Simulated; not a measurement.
# Te2K2F8, r2SCAN: a self-consistent calculation at fixed positions

Program: an electronic-structure code (development build), plane waves with its own PAW datasets. The cell is a known structure type with other elements put in, then strained and with its atoms displaced. It was generated, and needn't be a real material.

## Input

Lengths are in Å, energies in eV and positions fractional. Keys for the starting density, mixing and convergence are left out.

```yaml
crystal:
  lattice:
    - [-0.002485, 6.009757, 0.002541]
    - [5.988682, -0.002485, 0.000492]
    - [2.992652, 3.001334, -5.441652]
  atoms:
    - { symbol: Te, position: [0.493204, 0.016093, 0.991682] }
    - { symbol: Te, position: [0.995312, 0.509654, 0.0025] }
    - { symbol: K, position: [0.742614, 0.761667, 0.507168] }
    - { symbol: K, position: [0.255698, 0.279897, 0.467322] }
    - { symbol: F, position: [0.559714, 0.03387, 0.253224] }
    - { symbol: F, position: [0.027505, 0.212202, 0.23945] }
    - { symbol: F, position: [0.232869, 0.715153, 0.247471] }
    - { symbol: F, position: [0.747112, 0.528538, 0.238677] }
    - { symbol: F, position: [0.953414, 0.789281, 0.761461] }
    - { symbol: F, position: [0.445183, 0.921844, 0.797059] }
    - { symbol: F, position: [0.255964, 0.462888, 0.762279] }
    - { symbol: F, position: [0.777231, 0.301665, 0.749553] }
kpoints:
  mp_grid: { grid: [4, 4, 4], shift: [0.5, 0.0, 0.0] }
magnetization:
  spin_polarized: false
scf:
  occupations: { method: fermi_dirac }
  lower_state_search: "off"
hamiltonian:
  pseudopotentials: { kind: paw }
  xc: r2scan
basis:
  ecutwfc: 500
```

## Result

- Free energy: -23552.5076 eV per cell, -1962.7090 eV per atom (its zero depends on the PAW datasets)
- Energy extrapolated to zero smearing: -23552.3815 eV per cell
- Valence electrons: 106
- k-points at the start of the run: 32
- Spin: not polarised

Electrons near each atom are the smooth valence density's integral over a sphere (radii in Å: Te 1.40, K 1.40, F 0.96). The spheres may overlap, only waves up to 11 Å⁻¹ are summed, and the values aren't ionic charges.

| Atom | Electrons |
|---|---|
| Te 1 | 14.90 |
| Te 2 | 15.44 |
| K 3 | 7.88 |
| K 4 | 7.87 |
| F 5 | 6.76 |
| F 6 | 6.81 |
| F 7 | 6.81 |
| F 8 | 6.93 |
| F 9 | 6.81 |
| F 10 | 6.86 |
| F 11 | 6.84 |
| F 12 | 6.80 |

Long-wave Fourier components of the smooth valence density, as its integral over the cell times exp(-iG·r), in electrons:

| h k l | d, Å | Re | Im |
|---|---|---|---|
| 0 0 1 | 5.443 | 15.4 | -0.99 |
| 1 0 0 | 5.263 | 1.33 | 0.67 |
| 1 0 1 | 5.259 | -0.42 | -1.58 |
| 0 1 0 | 5.247 | -1.77 | 1.10 |
| 0 1 1 | 5.247 | -1.86 | -0.16 |
| 1 -1 0 | 4.244 | -26.4 | 1.03 |
| 1 1 1 | 4.240 | -23.3 | -1.28 |
| 1 -1 -1 | 3.348 | -32.8 | -3.77 |
| 1 1 0 | 3.346 | -31.2 | 0.40 |
| 1 -1 1 | 3.346 | -30.9 | -3.40 |
| 1 1 2 | 3.344 | -32.7 | -1.59 |
| 1 0 -1 | 3.108 | -0.34 | -0.66 |
| 1 0 2 | 3.105 | 1.88 | -5.33 |
| 0 1 -1 | 3.104 | 3.98 | 0.74 |

This state isn't known to be the ground state.
